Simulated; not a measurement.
# Hf2S4, r2SCAN: a self-consistent calculation at fixed positions

Program: an electronic-structure code (development build), plane waves with its own PAW datasets. The cell is a known structure type with other elements put in, at an estimated volume. It was generated, and needn't be a real material.

## Input

Lengths are in Å, energies in eV and positions fractional. Keys for the starting density, mixing and convergence are left out.

```yaml
crystal:
  lattice:
    - [0.0, 4.008123, 4.008123]
    - [4.008123, 0.0, 4.008123]
    - [4.008123, 4.008123, 0.0]
  atoms:
    - { symbol: Hf, position: [0.0, 0.0, 0.0] }
    - { symbol: Hf, position: [0.25, 0.25, 0.25] }
    - { symbol: S, position: [0.625, 0.625, 0.625] }
    - { symbol: S, position: [0.125, 0.625, 0.625] }
    - { symbol: S, position: [0.625, 0.625, 0.125] }
    - { symbol: S, position: [0.625, 0.125, 0.625] }
kpoints:
  mp_grid: { grid: [4, 4, 4], shift: [0.0, 0.0, 0.0] }
magnetization:
  spin_polarized: false
scf:
  occupations: { method: fermi_dirac }
  lower_state_search: "off"
hamiltonian:
  pseudopotentials: { kind: paw }
  xc: r2scan
basis:
  ecutwfc: 500
```

## Result

- Free energy: -35084.5011 eV per cell, -5847.4169 eV per atom (its zero depends on the PAW datasets)
- Energy extrapolated to zero smearing: -35084.3601 eV per cell
- Valence electrons: 76
- k-points at the start of the run: 8
- Spin: not polarised

Electrons near each atom are the smooth valence density's integral over a sphere (radii in Å: Hf 1.40, S 1.32). The spheres may overlap, only waves up to 11 Å⁻¹ are summed, and the values aren't ionic charges.

| Atom | Electrons |
|---|---|
| Hf 1 | 23.52 |
| Hf 2 | 23.52 |
| S 3 | 5.05 |
| S 4 | 5.05 |
| S 5 | 5.05 |
| S 6 | 5.05 |

Long-wave Fourier components of the smooth valence density, as the integral over the cell of the density times exp(-iG·r), in electrons:

| h k l | d, Å | Re | Im |
|---|---|---|---|
| 0 0 1 | 4.628 | 15.3 | -15.3 |
| 0 1 0 | 4.628 | 15.3 | -15.3 |
| 1 0 0 | 4.628 | 15.3 | -15.3 |
| 1 1 1 | 4.628 | 15.3 | 15.3 |
| 0 1 -1 | 2.834 | 33.1 | 0.00 |
| 1 0 -1 | 2.834 | 33.1 | 0.00 |
| 1 1 2 | 2.834 | 33.1 | 0.00 |
| 1 2 1 | 2.834 | 33.1 | 0.00 |
| 1 -1 0 | 2.834 | 33.1 | 0.00 |
| 2 1 1 | 2.834 | 33.1 | 0.00 |
| 0 1 2 | 2.417 | 16.9 | 16.9 |
| 0 2 1 | 2.417 | 16.9 | 16.9 |
| 1 0 2 | 2.417 | 16.9 | 16.9 |
| 1 1 -1 | 2.417 | 16.9 | -16.9 |

This state isn't known to be the ground state.
